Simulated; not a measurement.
# Mn2O4, PBE: a self-consistent calculation at fixed positions

Program: an electronic-structure code (development build), plane waves with its own PAW datasets. The cell is a known structure type with other elements put in, at an estimated volume. It was generated, and needn't be a real material.

## Input

Lengths are in Å, energies in eV and positions fractional. Keys for the starting density, mixing and convergence are left out.

```yaml
crystal:
  lattice:
    - [4.45199725, 0.0, 0.0]
    - [0.0, 4.45199725, 0.0]
    - [0.0, 0.0, 2.92652786]
  atoms:
    - { symbol: Mn, position: [0.0, 0.0, 0.0], spin: -0.11 }
    - { symbol: Mn, position: [0.5, 0.5, 0.5], spin: 0.11 }
    - { symbol: O, position: [0.304, 0.304, 0.0] }
    - { symbol: O, position: [0.696, 0.696, 0.0] }
    - { symbol: O, position: [0.804, 0.196, 0.5] }
    - { symbol: O, position: [0.196, 0.804, 0.5] }
kpoints:
  mp_grid: { grid: [4, 4, 6], shift: [0.5, 0.5, 0.0] }
magnetization:
  spin_polarized: true
scf:
  occupations: { method: gaussian, width: 0.045 }
hamiltonian:
  pseudopotentials: { kind: paw }
  xc: pbe
basis:
  ecutwfc: 420
```

## Result

- Free energy: -10067.5831 eV per cell, -1677.9305 eV per atom (its zero depends on the PAW datasets)
- Valence electrons: 54
- Spin: collinear
- Total spin moment of the cell: about 0.0 μB

Electrons near each atom are the smooth valence density's integral over a sphere (radii in Å: Mn 1.40, O 0.95). The spheres may overlap, only waves up to 11 Å⁻¹ are summed, and the values aren't ionic charges. The spin moments are the program's own, from other spheres that don't overlap.

| Atom | Electrons | Spin moment, μB |
|---|---|---|
| Mn 1 | 15.63 | -2.28 |
| Mn 2 | 15.63 | 2.28 |
| O 3 | 5.69 | 0.04 |
| O 4 | 5.69 | 0.04 |
| O 5 | 5.69 | -0.04 |
| O 6 | 5.69 | -0.04 |

Long-wave Fourier components of the smooth valence density, as its integral over the cell times exp(-iG·r), in electrons:

| h k l | d, Å | Re | Im |
|---|---|---|---|
| 1 1 0 | 3.148 | 22.8 | 0.00 |
| 1 -1 0 | 3.148 | 22.8 | 0.00 |
| 0 1 1 | 2.446 | 12.7 | 0.00 |
| 0 1 -1 | 2.446 | 12.7 | 0.00 |
| 1 0 1 | 2.446 | 12.7 | 0.00 |
| 1 0 -1 | 2.446 | 12.7 | 0.00 |
| 0 2 0 | 2.226 | 5.85 | 0.00 |
| 2 0 0 | 2.226 | 5.85 | 0.00 |
| 1 1 1 | 2.143 | -11.7 | 0.00 |
| 1 1 -1 | 2.143 | -11.7 | 0.00 |
| 1 -1 1 | 2.143 | 11.7 | 0.00 |
| 1 -1 -1 | 2.143 | 11.7 | 0.00 |
| 1 2 0 | 1.991 | 7.10 | 0.00 |
| 1 -2 0 | 1.991 | -7.10 | 0.00 |

This state isn't known to be the ground state.
